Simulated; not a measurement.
# Ca2La8B2, LDA with spin-orbit coupling: a self-consistent calculation at fixed positions

Program: an electronic-structure code (development build), plane waves with its own PAW datasets. The cell is a known structure type with other elements put in, at an estimated volume. It was generated, and needn't be a real material.

## Input

Lengths are in Å, energies in eV and positions fractional. Keys for the starting density, mixing and convergence are left out.

```yaml
crystal:
  lattice:
    - [3.324131, 5.757557, 0.0]
    - [-3.324131, 5.757557, 0.0]
    - [0.0, 0.0, 8.981584]
  atoms:
    - { symbol: Ca, position: [0.0, 0.0, 0.5] }
    - { symbol: La, position: [0.5, 0.5, 0.2054] }
    - { symbol: La, position: [0.5, 0.0, 0.2054] }
    - { symbol: La, position: [0.0, 0.5, 0.2054] }
    - { symbol: La, position: [0.0, 0.5, 0.7946] }
    - { symbol: La, position: [0.5, 0.0, 0.7946] }
    - { symbol: La, position: [0.5, 0.5, 0.7946] }
    - { symbol: La, position: [0.3333, 0.3334, 0.5] }
    - { symbol: La, position: [0.6666, 0.6667, 0.5] }
    - { symbol: Ca, position: [0.0, 0.0, 0.0] }
    - { symbol: B, position: [0.3333, 0.3334, 0.0] }
    - { symbol: B, position: [0.6666, 0.6667, 0.0] }
kpoints:
  mp_grid: { grid: [3, 3, 2], shift: [0.0, 0.0, 0.5] }
magnetization:
  noncollinear: true
  spin_orbit: true
scf:
  occupations: { method: fermi_dirac }
hamiltonian:
  pseudopotentials: { kind: paw_fr }
  xc: lda
basis:
  ecutwfc: 420
```

## Result

- Free energy: -52492.0539 eV per cell, -4374.3378 eV per atom (its zero depends on the PAW datasets)
- Energy extrapolated to zero smearing: -52491.7660 eV per cell
- Valence electrons: 114
- k-points at the start of the run: 4
- Spin: spinor wavefunctions, with every site's spin moment under 0.01 μB

Electrons near each atom are the smooth valence density's integral over a sphere (radii in Å: Ca 1.40, La 1.40, B 1.15). The spheres may overlap, only waves up to 11 Å⁻¹ are summed, and the values aren't ionic charges.

| Atom | Electrons |
|---|---|
| Ca 1 | 8.36 |
| La 2 | 8.46 |
| La 3 | 8.46 |
| La 4 | 8.46 |
| La 5 | 8.46 |
| La 6 | 8.46 |
| La 7 | 8.46 |
| La 8 | 8.45 |
| La 9 | 8.45 |
| Ca 10 | 8.40 |
| B 11 | 2.65 |
| B 12 | 2.65 |

Long-wave Fourier components of the smooth valence density, as its integral over the cell times exp(-iG·r), in electrons:

| h k l | d, Å | Re | Im |
|---|---|---|---|
| 0 0 1 | 8.982 | 2.28 | 0.00 |
| 0 1 0 | 5.758 | -10.6 | 0.00 |
| 1 0 0 | 5.758 | -10.6 | 0.00 |
| 1 1 0 | 5.758 | -10.6 | 0.00 |
| 0 1 1 | 4.847 | 0.78 | 0.00 |
| 0 1 -1 | 4.847 | 0.78 | 0.00 |
| 1 0 1 | 4.847 | 0.78 | 0.00 |
| 1 0 -1 | 4.847 | 0.78 | 0.00 |
| 1 1 1 | 4.847 | 0.78 | 0.00 |
| 1 1 -1 | 4.847 | 0.78 | 0.00 |
| 0 0 2 | 4.491 | -1.73 | 0.00 |
| 0 1 2 | 3.541 | 14.4 | 0.00 |
| 0 1 -2 | 3.541 | 14.4 | 0.00 |
| 1 0 2 | 3.541 | 14.4 | 0.00 |

This state isn't known to be the ground state.
